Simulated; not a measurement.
# Ni2HGa, a composed functional: a self-consistent calculation at fixed positions

Program: an electronic-structure code (development build), plane waves with its own PAW datasets. The cell is a known structure type with other elements put in, then strained and with its atoms displaced. It was generated, and needn't be a real material.

## Input

Lengths are in Å, energies in eV and positions fractional. Keys for the starting density, mixing and convergence are left out.

```yaml
crystal:
  lattice:
    - [-0.024132, 2.827368, 2.818205]
    - [2.801373, -0.010714, 2.804788]
    - [2.750587, 2.763164, 0.040072]
  atoms:
    - { symbol: Ni, position: [0.268268, 0.268506, 0.221341] }
    - { symbol: Ni, position: [0.720406, 0.764214, 0.787024] }
    - { symbol: H, position: [0.427114, 0.547304, 0.499772] }
    - { symbol: Ga, position: [0.012185, 0.001906, 0.976505] }
kpoints:
  mp_grid: { grid: [6, 6, 6], shift: [0.5, 0.0, 0.5] }
magnetization:
  spin_polarized: false
scf:
  occupations: { method: fermi_dirac }
  lower_state_search: "off"
hamiltonian:
  pseudopotentials: { kind: paw }
  xc: { exchange: { rpbe: 0.67, b88: 0.33 }, correlation: pbe }
basis:
  ecutwfc: 420
```

## Result

- Free energy: -15496.3795 eV per cell, -3874.0949 eV per atom (its zero depends on the PAW datasets)
- Energy extrapolated to zero smearing: -15496.3455 eV per cell
- Valence electrons: 50
- k-points at the start of the run: 108
- Spin: not polarised

Electrons near each atom are the smooth valence density's integral over a sphere (radii in Å: Ni 1.38, H 0.66, Ga 1.40). The spheres may overlap, only waves up to 11 Å⁻¹ are summed, and the values aren't ionic charges.

| Atom | Electrons |
|---|---|
| Ni 1 | 17.64 |
| Ni 2 | 17.65 |
| H 3 | 0.47 |
| Ga 4 | 12.46 |

Long-wave Fourier components of the smooth valence density, as its integral over the cell times exp(-iG·r), in electrons:

| h k l | d, Å | Re | Im |
|---|---|---|---|
| 1 0 0 | 3.264 | 4.61 | -1.15 |
| 0 1 0 | 3.244 | 8.46 | 0.11 |
| 1 1 1 | 3.227 | 7.58 | 0.58 |
| 0 0 1 | 3.166 | 14.4 | 1.22 |
| 1 0 1 | 2.800 | -17.0 | 0.64 |
| 1 1 0 | 2.791 | -16.6 | 1.06 |
| 0 1 1 | 2.787 | -16.4 | 4.36 |
| 1 -1 0 | 2.002 | 27.7 | 2.65 |
| 2 1 1 | 1.996 | 27.9 | -1.12 |
| 1 2 1 | 1.982 | 27.6 | -3.78 |
| 1 0 -1 | 1.962 | 26.2 | -0.17 |
| 0 1 -1 | 1.958 | 27.1 | -2.72 |
| 1 1 2 | 1.949 | 26.7 | -0.93 |
| 2 0 1 | 1.707 | 7.60 | -0.14 |

This state isn't known to be the ground state.
